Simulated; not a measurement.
# Cl6Br2SbI3Ga, PBE: a self-consistent calculation at fixed positions

Program: an electronic-structure code (development build), plane waves with its own PAW datasets. The cell is a crystal's, with a point defect. It was generated, and needn't be a real material.

## Input

Lengths are in Å, energies in eV and positions fractional. Keys for the starting density, mixing and convergence are left out.

```yaml
crystal:
  lattice:
    - [7.265543, -0.095022, -0.065934]
    - [1.039071, 7.091602, -0.009101]
    - [0.890947, 0.117098, 7.670089]
  atoms:
    - { symbol: Cl, position: [0.721194, 0.696476, 0.441507] }
    - { symbol: Cl, position: [0.289213, 0.339169, 0.526201] }
    - { symbol: Cl, position: [0.831965, 0.216518, 0.529269] }
    - { symbol: Cl, position: [0.14774, 0.752886, 0.538803] }
    - { symbol: Br, position: [0.503804, 0.22593, 0.900257] }
    - { symbol: Br, position: [0.479058, 0.739752, 0.123836] }
    - { symbol: Sb, position: [0.027116, 0.467916, 0.518381] }
    - { symbol: I, position: [0.661345, 0.203914, 0.167779] }
    - { symbol: I, position: [0.351109, 0.755361, 0.831372] }
    - { symbol: I, position: [0.016141, 0.993113, 0.959121] }
    - { symbol: Cl, position: [0.114909, 0.431167, 0.189485] }
    - { symbol: Cl, position: [0.976652, 0.521797, 0.780503] }
    - { symbol: Ga, position: [0.302597, 0.045386, 0.313689] }
kpoints:
  mp_grid: { grid: [3, 3, 3], shift: [0.0, 0.5, 0.5] }
magnetization:
  spin_polarized: false
scf:
  occupations: { method: fermi_dirac }
  lower_state_search: "off"
hamiltonian:
  pseudopotentials: { kind: paw }
  xc: pbe
basis:
  ecutwfc: 420
```

## Result

- Free energy: -44849.7741 eV per cell, -3449.9826 eV per atom (its zero depends on the PAW datasets)
- Energy extrapolated to zero smearing: -44849.6802 eV per cell
- Valence electrons: 135
- k-points at the start of the run: 14
- Spin: not polarised

Electrons near each atom are the smooth valence density's integral over a sphere (radii in Å: Cl 1.28, Br 1.40, Sb 1.40, I 1.40, Ga 1.40). The spheres may overlap, only waves up to 11 Å⁻¹ are summed, and the values aren't ionic charges.

| Atom | Electrons |
|---|---|
| Cl 1 | 6.13 |
| Cl 2 | 6.56 |
| Cl 3 | 6.19 |
| Cl 4 | 6.30 |
| Br 5 | 6.04 |
| Br 6 | 6.04 |
| Sb 7 | 13.90 |
| I 8 | 15.00 |
| I 9 | 14.99 |
| I 10 | 15.00 |
| Cl 11 | 6.18 |
| Cl 12 | 6.49 |
| Ga 13 | 11.60 |

Long-wave Fourier components of the smooth valence density, as its integral over the cell times exp(-iG·r), in electrons:

| h k l | d, Å | Re | Im |
|---|---|---|---|
| 0 0 1 | 7.678 | 0.54 | -4.60 |
| 1 0 0 | 7.165 | 10.5 | -17.5 |
| 0 1 0 | 7.104 | 3.30 | -5.52 |
| 1 0 1 | 5.530 | -4.58 | 14.3 |
| 1 1 0 | 5.407 | 6.09 | -4.09 |
| 0 1 1 | 5.258 | 3.76 | -7.44 |
| 0 1 -1 | 5.171 | 44.2 | 12.9 |
| 1 0 -1 | 4.988 | -21.9 | -7.67 |
| 1 -1 0 | 4.746 | -27.9 | 0.04 |
| 1 1 1 | 4.622 | 33.3 | 13.1 |
| 1 1 -1 | 4.244 | 29.4 | -8.15 |
| 1 -1 1 | 4.144 | -1.04 | -1.52 |
| 1 -1 -1 | 3.938 | 15.0 | 1.75 |
| 0 0 2 | 3.839 | 10.8 | 6.81 |

This state isn't known to be the ground state.
